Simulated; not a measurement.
# Se4Cm2, PBE: a self-consistent calculation at fixed positions

Program: an electronic-structure code (development build), plane waves with its own PAW datasets. The cell is strained, with displaced atoms. It was generated, and needn't be a real material.

## Input

Lengths are in Å, energies in eV and positions fractional. Keys for the starting density, mixing and convergence are left out.

```yaml
crystal:
  lattice:
    - [4.160668, 0.034094, 0.016678]
    - [0.034094, 4.182345, -0.013923]
    - [0.034076, -0.028448, 8.498388]
  atoms:
    - { symbol: Se, position: [0.994395, 0.987246, 0.987219] }
    - { symbol: Se, position: [0.543991, 0.504821, 0.003214] }
    - { symbol: Se, position: [0.518999, 0.002305, 0.608391] }
    - { symbol: Se, position: [0.994627, 0.519987, 0.378159] }
    - { symbol: Cm, position: [0.484882, 0.989699, 0.279463] }
    - { symbol: Cm, position: [0.996646, 0.513242, 0.729414] }
kpoints:
  mp_grid: { grid: [4, 4, 2], shift: [0.0, 0.5, 0.5] }
magnetization:
  spin_polarized: true
scf:
  occupations: { method: fermi_dirac, width: 0.0101 }
hamiltonian:
  pseudopotentials: { kind: paw }
  xc: pbe
basis:
  ecutwfc: 420
```

## Result

- Free energy: -54273.4977 eV per cell, -9045.5829 eV per atom (its zero depends on the PAW datasets)
- Energy extrapolated to zero smearing: -54273.4977 eV per cell
- Valence electrons: 100
- k-points at the start of the run: 16
- Spin: collinear
- Total spin moment of the cell: about 0.0 μB

Electrons near each atom are the smooth valence density's integral over a sphere (radii in Å: Se 1.40, Cm 1.40). The spheres may overlap, only waves up to 11 Å⁻¹ are summed, and the values aren't ionic charges. The spin moments are the program's own, from other spheres that don't overlap.

| Atom | Electrons | Spin moment, μB |
|---|---|---|
| Se 1 | 14.94 | 0.01 |
| Se 2 | 14.93 | 0.00 |
| Se 3 | 15.09 | -0.02 |
| Se 4 | 15.09 | 0.01 |
| Cm 5 | 15.31 | -6.60 |
| Cm 6 | 15.30 | 6.66 |

Long-wave Fourier components of the smooth valence density, as its integral over the cell times exp(-iG·r), in electrons:

| h k l | d, Å | Re | Im |
|---|---|---|---|
| 0 0 1 | 8.498 | 2.37 | 0.09 |
| 0 0 2 | 4.249 | 5.06 | 3.18 |
| 0 1 0 | 4.182 | 0.08 | 4.72 |
| 1 0 0 | 4.160 | 0.62 | 4.99 |
| 0 1 -1 | 3.762 | -2.40 | 5.36 |
| 1 0 1 | 3.748 | -0.26 | 10.2 |
| 0 1 1 | 3.742 | -0.57 | -5.11 |
| 1 0 -1 | 3.725 | 3.62 | -5.15 |
| 0 1 -2 | 2.991 | 3.67 | 13.3 |
| 1 0 2 | 2.985 | -0.57 | 22.0 |
| 1 1 0 | 2.974 | -19.4 | -0.50 |
| 0 1 2 | 2.970 | 0.31 | -13.6 |
| 1 0 -2 | 2.961 | -3.23 | -13.5 |
| 1 -1 0 | 2.925 | -18.8 | -4.94 |

This state isn't known to be the ground state. An open f shell has many self-consistent states, and a run often ends in a higher one.
